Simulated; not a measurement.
# O4Ni2, PBEsol: a self-consistent calculation at fixed positions

Program: an electronic-structure code (development build), plane waves with its own PAW datasets. The cell is a known structure type with other elements put in, at an estimated volume. It was generated, and needn't be a real material.

## Input

Lengths are in Å, energies in eV and positions fractional. Keys for the starting density, mixing and convergence are left out.

```yaml
crystal:
  lattice:
    - [4.336215, 0.0, 0.0]
    - [0.0, 4.336215, 0.0]
    - [0.0, 0.0, 2.98483]
  atoms:
    - { symbol: O, position: [0.307, 0.307, 0.0] }
    - { symbol: O, position: [0.193, 0.807, 0.5] }
    - { symbol: O, position: [0.693, 0.693, 0.0] }
    - { symbol: O, position: [0.807, 0.193, 0.5] }
    - { symbol: Ni, position: [0.0, 0.0, 0.0] }
    - { symbol: Ni, position: [0.5, 0.5, 0.5] }
kpoints:
  mp_grid: { grid: [4, 4, 6], shift: [0.0, 0.0, 0.5] }
magnetization:
  spin_polarized: true
  magnetic_field: -2.51
scf:
  occupations: { method: fermi_dirac }
hamiltonian:
  pseudopotentials: { kind: paw }
  xc: pbesol
basis:
  ecutwfc: 420
```

## Result

- Free energy: -13846.9104 eV per cell, -2307.8184 eV per atom (its zero depends on the PAW datasets)
- Energy extrapolated to zero smearing: -13846.8227 eV per cell
- Valence electrons: 60
- k-points at the start of the run: 18
- Spin: collinear
- Total spin moment of the cell: about -1.0 μB

Electrons near each atom are the smooth valence density's integral over a sphere (radii in Å: O 0.95, Ni 1.38). The spheres may overlap, only waves up to 11 Å⁻¹ are summed, and the values aren't ionic charges. The spin moments are the program's own, from other spheres that don't overlap.

| Atom | Electrons | Spin moment, μB |
|---|---|---|
| O 1 | 5.55 | -0.14 |
| O 2 | 5.55 | -0.14 |
| O 3 | 5.55 | -0.14 |
| O 4 | 5.55 | -0.14 |
| Ni 5 | 18.70 | -0.21 |
| Ni 6 | 18.70 | -0.21 |

Long-wave Fourier components of the smooth valence density, as the integral over the cell of the density times exp(-iG·r), in electrons:

| h k l | d, Å | Re | Im |
|---|---|---|---|
| 1 1 0 | 3.066 | 29.0 | 0.00 |
| 1 -1 0 | 3.066 | 29.0 | 0.00 |
| 0 1 1 | 2.459 | 18.8 | 0.00 |
| 0 1 -1 | 2.459 | 18.8 | 0.00 |
| 1 0 1 | 2.459 | 18.8 | 0.00 |
| 1 0 -1 | 2.459 | 18.8 | 0.00 |
| 0 2 0 | 2.168 | 12.4 | 0.00 |
| 2 0 0 | 2.168 | 12.4 | 0.00 |
| 1 1 1 | 2.139 | -11.3 | 0.00 |
| 1 1 -1 | 2.139 | -11.3 | 0.00 |
| 1 -1 1 | 2.139 | 11.3 | 0.00 |
| 1 -1 -1 | 2.139 | 11.3 | 0.00 |
| 1 2 0 | 1.939 | 6.98 | 0.00 |
| 1 -2 0 | 1.939 | -6.98 | 0.00 |

This state isn't known to be the ground state.
